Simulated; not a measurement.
# La2Se4Co2, a composed functional: a self-consistent calculation at fixed positions

Program: an electronic-structure code (development build), plane waves with its own PAW datasets. The cell is a known structure type with other elements put in, at an estimated volume. It was generated, and needn't be a real material.

## Input

Lengths are in Å, energies in eV and positions fractional. Keys for the starting density, mixing and convergence are left out.

```yaml
crystal:
  lattice:
    - [3.37871694, 0.0, 0.0]
    - [-1.68935847, 2.92605587, 0.0]
    - [0.0, 0.0, 16.54406141]
  atoms:
    - { symbol: La, position: [0.0, 0.0, 0.0] }
    - { symbol: La, position: [0.0, 0.0, 0.5] }
    - { symbol: Se, position: [0.3333, 0.6667, 0.152] }
    - { symbol: Se, position: [0.6666, 0.3333, 0.652] }
    - { symbol: Se, position: [0.3333, 0.6667, 0.348] }
    - { symbol: Se, position: [0.6667, 0.3334, 0.848] }
    - { symbol: Co, position: [0.0, 0.0, 0.25] }
    - { symbol: Co, position: [0.0, 0.0, 0.75] }
kpoints:
  mp_grid: { grid: [6, 6, 1], shift: [0.0, 0.0, 0.5] }
magnetization:
  spin_polarized: false
scf:
  occupations: { method: fermi_dirac }
  lower_state_search: "off"
hamiltonian:
  pseudopotentials: { kind: paw }
  xc: { exchange: pbe, correlation: lyp }
basis:
  ecutwfc: 420
```

## Result

- Free energy: -44620.4075 eV per cell, -5577.5509 eV per atom (its zero depends on the PAW datasets)
- Energy extrapolated to zero smearing: -44620.2168 eV per cell
- Valence electrons: 120
- k-points at the start of the run: 13
- Spin: not polarised

Electrons near each atom are the smooth valence density's integral over a sphere (radii in Å: La 1.40, Se 1.40, Co 1.39). The spheres may overlap, only waves up to 11 Å⁻¹ are summed, and the values aren't ionic charges.

| Atom | Electrons |
|---|---|
| La 1 | 8.42 |
| La 2 | 8.42 |
| Se 3 | 15.09 |
| Se 4 | 15.09 |
| Se 5 | 15.09 |
| Se 6 | 15.09 |
| Co 7 | 16.56 |
| Co 8 | 16.56 |

Long-wave Fourier components of the smooth valence density, as its integral over the cell times exp(-iG·r), in electrons:

| h k l | d, Å | Re | Im |
|---|---|---|---|
| 0 0 2 | 8.272 | -33.7 | 0.00 |
| 0 0 4 | 4.136 | 1.06 | 0.00 |
| 0 1 0 | 2.926 | 11.0 | 0.00 |
| 1 0 0 | 2.926 | 11.0 | 0.00 |
| 1 -1 0 | 2.926 | 11.0 | -0.01 |
| 0 1 1 | 2.881 | 29.9 | 0.00 |
| 0 1 -1 | 2.881 | -30.0 | 0.01 |
| 1 0 1 | 2.881 | -29.9 | 0.00 |
| 1 0 -1 | 2.881 | 30.0 | 0.01 |
| 1 -1 1 | 2.881 | 29.9 | 0.01 |
| 1 -1 -1 | 2.881 | -29.9 | -0.01 |
| 0 1 2 | 2.759 | -10.5 | -0.01 |
| 0 1 -2 | 2.759 | -10.5 | 0.00 |
| 1 0 2 | 2.759 | -10.5 | 0.01 |

This state isn't known to be the ground state.
